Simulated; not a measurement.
# K2OsBr5, a composed functional: a self-consistent calculation at fixed positions

Program: an electronic-structure code (development build), plane waves with its own PAW datasets. The cell is a crystal's, with a point defect. It was generated, and needn't be a real material.

## Input

Lengths are in Å, energies in eV and positions fractional. Keys for the starting density, mixing and convergence are left out.

```yaml
crystal:
  lattice:
    - [0.036442, 5.157485, 5.117675]
    - [5.252607, 0.009884, 5.144234]
    - [5.286015, 5.217452, -0.023524]
  atoms:
    - { symbol: K, position: [0.236157, 0.250411, 0.266512] }
    - { symbol: K, position: [0.755379, 0.744426, 0.746198] }
    - { symbol: Os, position: [0.990929, 0.011345, 0.013714] }
    - { symbol: Br, position: [0.76113, 0.223484, 0.241618] }
    - { symbol: Br, position: [0.271002, 0.737675, 0.235521] }
    - { symbol: Br, position: [0.797373, 0.21707, 0.728554] }
    - { symbol: Br, position: [0.239126, 0.221864, 0.759473] }
    - { symbol: Br, position: [0.779524, 0.748332, 0.250992] }
kpoints:
  mp_grid: { grid: [3, 3, 3], shift: [0.0, 0.0, 0.0] }
magnetization:
  spin_polarized: false
scf:
  occupations: { method: fermi_dirac }
  lower_state_search: "off"
hamiltonian:
  pseudopotentials: { kind: paw }
  xc: { exchange: pbe, correlation: pbe }
basis:
  ecutwfc: 420
```

## Result

- Free energy: -28381.9266 eV per cell, -3547.7408 eV per atom (its zero depends on the PAW datasets)
- Energy extrapolated to zero smearing: -28381.8117 eV per cell
- Valence electrons: 69
- k-points at the start of the run: 14
- Spin: not polarised

Electrons near each atom are the smooth valence density's integral over a sphere (radii in Å: K 1.40, Os 1.40, Br 1.40). The spheres may overlap, only waves up to 11 Å⁻¹ are summed, and the values aren't ionic charges.

| Atom | Electrons |
|---|---|
| K 1 | 7.79 |
| K 2 | 7.78 |
| Os 3 | 14.90 |
| Br 4 | 6.22 |
| Br 5 | 6.07 |
| Br 6 | 6.11 |
| Br 7 | 6.20 |
| Br 8 | 6.15 |

Long-wave Fourier components of the smooth valence density, as its integral over the cell times exp(-iG·r), in electrons:

| h k l | d, Å | Re | Im |
|---|---|---|---|
| 0 0 1 | 6.040 | 13.0 | -6.95 |
| 1 1 1 | 6.003 | 16.7 | -7.02 |
| 0 1 0 | 5.989 | 15.9 | -6.38 |
| 1 0 0 | 5.947 | 17.2 | 6.20 |
| 0 1 1 | 5.251 | 14.6 | 0.41 |
| 1 0 1 | 5.182 | 3.97 | -0.15 |
| 1 1 0 | 5.143 | 4.21 | -1.40 |
| 1 1 2 | 3.713 | 18.5 | -4.84 |
| 1 2 1 | 3.675 | 18.7 | -2.26 |
| 1 0 -1 | 3.673 | 18.0 | 0.65 |
| 0 1 -1 | 3.668 | 10.7 | 0.03 |
| 1 -1 0 | 3.664 | 19.0 | 4.08 |
| 2 1 1 | 3.633 | 11.1 | 1.95 |
| 0 1 2 | 3.170 | 9.24 | 0.48 |

This state isn't known to be the ground state.
